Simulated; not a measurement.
# VO3Ba, a composed functional: a self-consistent calculation at fixed positions

Program: an electronic-structure code (development build), plane waves with its own PAW datasets. The cell is a known structure type with other elements put in, at an estimated volume. It was generated, and needn't be a real material.

## Input

Lengths are in Å, energies in eV and positions fractional. Keys for the starting density, mixing and convergence are left out.

```yaml
crystal:
  lattice:
    - [4.02303584, 0.0, 0.0]
    - [0.0, 4.02303584, 0.0]
    - [0.0, 0.0, 4.02303584]
  atoms:
    - { symbol: V, position: [0.5, 0.5, 0.5], spin: 2.0 }
    - { symbol: O, position: [0.5, 0.5, 0.0] }
    - { symbol: O, position: [0.0, 0.5, 0.5] }
    - { symbol: O, position: [0.5, 0.0, 0.5] }
    - { symbol: Ba, position: [0.0, 0.0, 0.0] }
kpoints:
  mp_grid: { grid: [5, 5, 5], shift: [0, 0, 0] }
magnetization:
  spin_polarized: true
scf:
  occupations: { method: fermi_dirac }
hamiltonian:
  pseudopotentials: { kind: paw }
  xc:
    exchange: pbe
    correlation: pbe
    exx: { coeff: 0.113, omega: 0.313 }
basis:
  ecutwfc: 420
```

## Result

- Free energy: -10571.1914 eV per cell, -2114.2383 eV per atom (its zero depends on the PAW datasets)
- Energy extrapolated to zero smearing: -10571.1726 eV per cell
- Valence electrons: 41
- k-points at the start of the run: 10
- Spin: collinear
- Total spin moment of the cell: about 1.0 μB

Electrons near each atom are the smooth valence density's integral over a sphere (radii in Å: V 1.40, O 0.95, Ba 1.40). The spheres may overlap, only waves up to 11 Å⁻¹ are summed, and the values aren't ionic charges. The spin moments are the program's own, from other spheres that don't overlap.

| Atom | Electrons | Spin moment, μB |
|---|---|---|
| V 1 | 12.68 | 0.90 |
| O 2 | 5.67 | -0.05 |
| O 3 | 5.67 | -0.05 |
| O 4 | 5.67 | -0.05 |
| Ba 5 | 7.42 | 0.00 |

Long-wave Fourier components of the smooth valence density, as its integral over the cell times exp(-iG·r), in electrons:

| h k l | d, Å | Re | Im |
|---|---|---|---|
| 0 0 1 | 4.023 | -9.55 | 0.00 |
| 0 1 0 | 4.023 | -9.55 | 0.00 |
| 1 0 0 | 4.023 | -9.55 | 0.00 |
| 0 1 1 | 2.845 | 6.57 | 0.00 |
| 0 1 -1 | 2.845 | 6.57 | 0.00 |
| 1 0 1 | 2.845 | 6.57 | 0.00 |
| 1 0 -1 | 2.845 | 6.57 | 0.00 |
| 1 1 0 | 2.845 | 6.57 | 0.00 |
| 1 -1 0 | 2.845 | 6.57 | 0.00 |
| 1 1 1 | 2.323 | 6.13 | 0.00 |
| 1 1 -1 | 2.323 | 6.13 | 0.00 |
| 1 -1 1 | 2.323 | 6.13 | 0.00 |
| 1 -1 -1 | 2.323 | 6.13 | 0.00 |
| 0 0 2 | 2.011 | 15.7 | 0.00 |

This state isn't known to be the ground state.
